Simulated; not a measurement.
# CoN2C2Se2, RPBE +U: a self-consistent calculation at fixed positions

Program: an electronic-structure code (development build), plane waves with its own PAW datasets. The cell is a known structure type with other elements put in, at an estimated volume. It was generated, and needn't be a real material.

## Input

Lengths are in Å, energies in eV and positions fractional. Keys for the starting density, mixing and convergence are left out.

```yaml
crystal:
  lattice:
    - [0.0, 3.883215, 0.0]
    - [5.555602, -1.941607, 0.0]
    - [1.819468, 0.0, -6.16607]
  atoms:
    - { symbol: Co, position: [0.0, 0.0, 0.0] }
    - { symbol: "N", position: [0.86201, 0.72402, 0.82944] }
    - { symbol: "N", position: [0.13799, 0.27598, 0.17056] }
    - { symbol: C, position: [0.7618, 0.5236, 0.7829] }
    - { symbol: C, position: [0.2382, 0.4764, 0.2171] }
    - { symbol: Se, position: [0.6218, 0.2436, 0.739] }
    - { symbol: Se, position: [0.3782, 0.7564, 0.261] }
kpoints:
  mp_grid: { grid: [5, 4, 3], shift: [0.0, 0.5, 0.0] }
magnetization:
  spin_polarized: true
scf:
  occupations: { method: fermi_dirac }
hamiltonian:
  pseudopotentials: { kind: paw }
  xc: rpbe
  hubbard:
    projectors: all-electron-ortho-atomic
    sites: [{ species: Co, l: d, u_eff: 3.18 }]
    double_counting: amf
basis:
  ecutwfc: 420
```

## Result

- Free energy: -17355.0569 eV per cell, -2479.2938 eV per atom (its zero depends on the PAW datasets)
- Energy extrapolated to zero smearing: -17355.0558 eV per cell
- Valence electrons: 67
- k-points at the start of the run: 30
- Spin: collinear
- Total spin moment of the cell: about 1.0 μB

Electrons near each atom are the smooth valence density's integral over a sphere (radii in Å: Co 1.39, N 1.02, C 1.06, Se 1.40). The spheres may overlap, only waves up to 11 Å⁻¹ are summed, and the values aren't ionic charges. The spin moments are the program's own, from other spheres that don't overlap.

| Atom | Electrons | Spin moment, μB |
|---|---|---|
| Co 1 | 16.16 | 0.80 |
| N 2 | 5.18 | 0.02 |
| N 3 | 5.18 | 0.02 |
| C 4 | 4.73 | 0.00 |
| C 5 | 4.73 | 0.00 |
| Se 6 | 15.57 | 0.01 |
| Se 7 | 15.57 | 0.01 |

Eigenvalues of the Hubbard occupation matrices (spin up; spin down):

- Co 1 3d: 0.18 0.98 0.99 0.99 0.99; 0.16 0.19 0.98 0.98 0.99

Long-wave Fourier components of the smooth valence density, as its integral over the cell times exp(-iG·r), in electrons:

| h k l | d, Å | Re | Im |
|---|---|---|---|
| 0 0 1 | 6.166 | 19.3 | 0.00 |
| 0 1 0 | 5.329 | 8.31 | 0.00 |
| 0 1 1 | 4.751 | 31.1 | 0.00 |
| 1 0 0 | 3.648 | 1.47 | 0.00 |
| 1 -1 0 | 3.648 | 1.47 | 0.00 |
| 0 1 -1 | 3.563 | -4.88 | 0.00 |
| 1 0 1 | 3.283 | -9.01 | 0.00 |
| 1 -1 -1 | 3.283 | -9.00 | 0.00 |
| 0 0 2 | 3.083 | -17.1 | 0.00 |
| 0 1 2 | 3.072 | 7.53 | 0.00 |
| 1 -1 1 | 3.015 | 39.6 | 0.00 |
| 1 0 -1 | 3.015 | 39.6 | 0.00 |
| 0 2 1 | 2.745 | 15.9 | 0.00 |
| 0 2 0 | 2.664 | -10.6 | 0.00 |

This state isn't known to be the ground state.
